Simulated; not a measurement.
# Cs2I2O2Cl2, PBE with spin-orbit coupling: a self-consistent calculation at fixed positions

Program: an electronic-structure code (development build), plane waves with its own PAW datasets. The cell is a known structure type with other elements put in, at an estimated volume. It was generated, and needn't be a real material.

## Input

Lengths are in Å, energies in eV and positions fractional. Keys for the starting density, mixing and convergence are left out.

```yaml
crystal:
  lattice:
    - [4.696343, 0.0, 0.0]
    - [2.348172, -7.612164, 0.0]
    - [0.0, 0.0, -7.425198]
  atoms:
    - { symbol: Cs, position: [0.39647, 0.20706, 0.25] }
    - { symbol: Cs, position: [0.60353, 0.79294, 0.75] }
    - { symbol: I, position: [0.29755, 0.4049, 0.75] }
    - { symbol: I, position: [0.70245, 0.5951, 0.25] }
    - { symbol: O, position: [0.88317, 0.23366, 0.75] }
    - { symbol: O, position: [0.11683, 0.76634, 0.25] }
    - { symbol: Cl, position: [0.0, 0.0, 0.5] }
    - { symbol: Cl, position: [0.0, 0.0, 0.0] }
kpoints:
  mp_grid: { grid: [4, 3, 3], shift: [0.5, 0.0, 0.0] }
magnetization:
  noncollinear: true
  spin_orbit: true
scf:
  occupations: { method: gaussian, width: 0.0422 }
hamiltonian:
  pseudopotentials: { kind: paw_fr }
  xc: pbe
basis:
  ecutwfc: 420
```

## Result

- Free energy: -29673.5380 eV per cell, -3709.1922 eV per atom (its zero depends on the PAW datasets)
- Energy extrapolated to zero smearing: -29673.5356 eV per cell
- Valence electrons: 78
- k-points at the start of the run: 12
- Spin: spinor wavefunctions, with every site's spin moment under 0.01 μB

Electrons near each atom are the smooth valence density's integral over a sphere (radii in Å: Cs 1.40, I 1.40, O 0.95, Cl 1.28). The spheres may overlap, only waves up to 11 Å⁻¹ are summed, and the values aren't ionic charges.

| Atom | Electrons |
|---|---|
| Cs 1 | 6.70 |
| Cs 2 | 6.70 |
| I 3 | 14.92 |
| I 4 | 14.92 |
| O 5 | 5.20 |
| O 6 | 5.20 |
| Cl 7 | 6.04 |
| Cl 8 | 6.04 |

Long-wave Fourier components of the smooth valence density, as its integral over the cell times exp(-iG·r), in electrons:

| h k l | d, Å | Re | Im |
|---|---|---|---|
| 0 1 0 | 7.612 | -7.72 | 0.00 |
| 0 1 1 | 5.315 | 15.0 | 0.00 |
| 0 1 -1 | 5.315 | -15.0 | 0.00 |
| 1 1 0 | 4.488 | 2.06 | 0.00 |
| 1 0 0 | 4.488 | 2.06 | 0.00 |
| 1 1 1 | 3.841 | -11.1 | 0.00 |
| 1 1 -1 | 3.841 | 11.1 | 0.00 |
| 1 0 1 | 3.841 | 11.1 | 0.00 |
| 1 0 -1 | 3.841 | -11.1 | 0.00 |
| 0 2 0 | 3.806 | 0.68 | 0.00 |
| 0 0 2 | 3.713 | -32.7 | 0.00 |
| 1 2 0 | 3.447 | 23.1 | 0.00 |
| 1 -1 0 | 3.447 | 23.1 | 0.00 |
| 0 2 1 | 3.387 | -22.6 | 0.00 |

This state isn't known to be the ground state.
